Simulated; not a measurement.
# Sb4TaIr3, LDA: a self-consistent calculation at fixed positions

Program: an electronic-structure code (development build), plane waves with its own PAW datasets. The cell is a stack of two films. It was generated, and needn't be a real material.

## Input

Lengths are in Å, energies in eV and positions fractional. Keys for the starting density, mixing and convergence are left out.

```yaml
crystal:
  lattice:
    - [5.719716, -0.083847, 0.207744]
    - [-0.055342, 3.748963, -0.070552]
    - [0.33215, -0.1709, 9.325015]
  atoms:
    - { symbol: Sb, position: [0.054492, 0.160501, 0.110385], spin: 0.0 }
    - { symbol: Sb, position: [0.055419, 0.616623, 0.453802], spin: 0.0 }
    - { symbol: Sb, position: [0.579079, 0.712047, 0.206028], spin: 0.0 }
    - { symbol: Sb, position: [0.571626, 0.117729, 0.544042], spin: 0.0 }
    - { symbol: Ta, position: [0.773421, 0.021065, 0.908007], spin: 0.0 }
    - { symbol: Ir, position: [0.259814, 0.111656, 0.914198], spin: 1.0 }
    - { symbol: Ir, position: [0.978956, 0.561081, 0.748119], spin: 1.0 }
    - { symbol: Ir, position: [0.461273, 0.500342, 0.768257], spin: 1.0 }
kpoints:
  mp_grid: { grid: [3, 5, 2], shift: [0.5, 0.5, 0.5] }
magnetization:
  spin_polarized: true
scf:
  occupations: { method: methfessel_paxton, width: 0.1138 }
hamiltonian:
  pseudopotentials: { kind: paw }
  xc: lda
basis:
  ecutwfc: 420
```

## Result

- Free energy: -70009.3286 eV per cell, -8751.1661 eV per atom (its zero depends on the PAW datasets)
- Energy extrapolated to zero smearing: -70009.3287 eV per cell
- Valence electrons: 124
- k-points at the start of the run: 15
- Spin: collinear, with every site's spin moment under 0.01 μB

Electrons near each atom are the smooth valence density's integral over a sphere (radii in Å: Sb 1.40, Ta 1.40, Ir 1.40). The spheres may overlap, only waves up to 11 Å⁻¹ are summed, and the values aren't ionic charges.

| Atom | Electrons |
|---|---|
| Sb 1 | 13.78 |
| Sb 2 | 12.90 |
| Sb 3 | 12.88 |
| Sb 4 | 12.99 |
| Ta 5 | 11.20 |
| Ir 6 | 16.58 |
| Ir 7 | 15.89 |
| Ir 8 | 16.16 |

Long-wave Fourier components of the smooth valence density, as its integral over the cell times exp(-iG·r), in electrons:

| h k l | d, Å | Re | Im |
|---|---|---|---|
| 0 0 1 | 9.302 | 13.1 | 24.0 |
| 1 0 0 | 5.707 | 2.30 | -2.74 |
| 1 0 1 | 5.026 | 7.78 | -9.30 |
| 1 0 -1 | 4.717 | 0.60 | -4.22 |
| 0 0 2 | 4.651 | -4.51 | 5.96 |
| 0 1 0 | 3.746 | -2.72 | -3.10 |
| 1 0 2 | 3.738 | 16.5 | -2.21 |
| 0 1 -1 | 3.518 | 8.52 | -0.76 |
| 1 0 -2 | 3.486 | 1.88 | -7.91 |
| 0 1 1 | 3.433 | 23.4 | -20.9 |
| 1 -1 0 | 3.172 | 3.66 | 2.34 |
| 0 0 3 | 3.101 | -27.6 | -5.02 |
| 1 1 0 | 3.093 | -13.1 | 2.81 |
| 1 -1 1 | 3.068 | 42.9 | 4.66 |

This state isn't known to be the ground state.
